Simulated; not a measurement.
# Zn8Pt2, PBE: a self-consistent calculation at fixed positions

Program: an electronic-structure code (development build), plane waves with its own PAW datasets. The cell is a known structure type with other elements put in, then strained and with its atoms displaced. It was generated, and needn't be a real material.

## Input

Lengths are in Å, energies in eV and positions fractional. Keys for the starting density, mixing and convergence are left out.

```yaml
crystal:
  lattice:
    - [5.737651, 0.116571, 0.082692]
    - [0.116571, 5.49726, -0.05043]
    - [0.07418, -0.045239, 4.862303]
  atoms:
    - { symbol: Zn, position: [0.203493, 0.677806, 0.220521] }
    - { symbol: Zn, position: [0.307286, 0.19536, 0.249071] }
    - { symbol: Zn, position: [0.844466, 0.336185, 0.227054] }
    - { symbol: Zn, position: [0.66862, 0.810733, 0.261579] }
    - { symbol: Zn, position: [0.159237, 0.361199, 0.758332] }
    - { symbol: Zn, position: [0.311813, 0.801857, 0.712282] }
    - { symbol: Zn, position: [0.82085, 0.66279, 0.728506] }
    - { symbol: Zn, position: [0.679698, 0.217359, 0.726541] }
    - { symbol: Pt, position: [0.005022, 0.980095, 0.981324] }
    - { symbol: Pt, position: [0.514725, 0.522824, 0.008133] }
kpoints:
  mp_grid: { grid: [3, 4, 4], shift: [0.0, 0.0, 0.0] }
magnetization:
  spin_polarized: false
scf:
  occupations: { method: fermi_dirac }
  lower_state_search: "off"
hamiltonian:
  pseudopotentials: { kind: paw }
  xc: pbe
basis:
  ecutwfc: 420
```

## Result

- Free energy: -51596.5225 eV per cell, -5159.6522 eV per atom (its zero depends on the PAW datasets)
- Energy extrapolated to zero smearing: -51596.4685 eV per cell
- Valence electrons: 132
- k-points at the start of the run: 26
- Spin: not polarised

Electrons near each atom are the smooth valence density's integral over a sphere (radii in Å: Zn 1.40, Pt 1.40). The spheres may overlap, only waves up to 11 Å⁻¹ are summed, and the values aren't ionic charges.

| Atom | Electrons |
|---|---|
| Zn 1 | 11.96 |
| Zn 2 | 11.37 |
| Zn 3 | 11.54 |
| Zn 4 | 11.61 |
| Zn 5 | 11.42 |
| Zn 6 | 11.61 |
| Zn 7 | 11.68 |
| Zn 8 | 11.49 |
| Pt 9 | 17.43 |
| Pt 10 | 17.75 |

Long-wave Fourier components of the smooth valence density, as its integral over the cell times exp(-iG·r), in electrons:

| h k l | d, Å | Re | Im |
|---|---|---|---|
| 1 0 0 | 5.732 | 1.89 | -0.69 |
| 0 1 0 | 5.493 | -9.31 | 5.01 |
| 0 0 1 | 4.860 | 27.2 | 0.77 |
| 1 1 0 | 4.052 | 14.5 | -5.47 |
| 1 -1 0 | 3.885 | 9.98 | 1.36 |
| 1 0 1 | 3.764 | 0.57 | 2.71 |
| 0 1 -1 | 3.675 | -2.12 | 2.69 |
| 1 0 -1 | 3.653 | 4.71 | -4.95 |
| 0 1 1 | 3.605 | -2.56 | -0.77 |
| 1 1 1 | 3.123 | 19.4 | 3.32 |
| 1 1 -1 | 3.101 | 25.5 | -4.96 |
| 1 -1 1 | 3.087 | 25.2 | -3.60 |
| 1 -1 -1 | 2.985 | 17.5 | 3.93 |
| 2 0 0 | 2.866 | -19.3 | -2.78 |

This state isn't known to be the ground state.
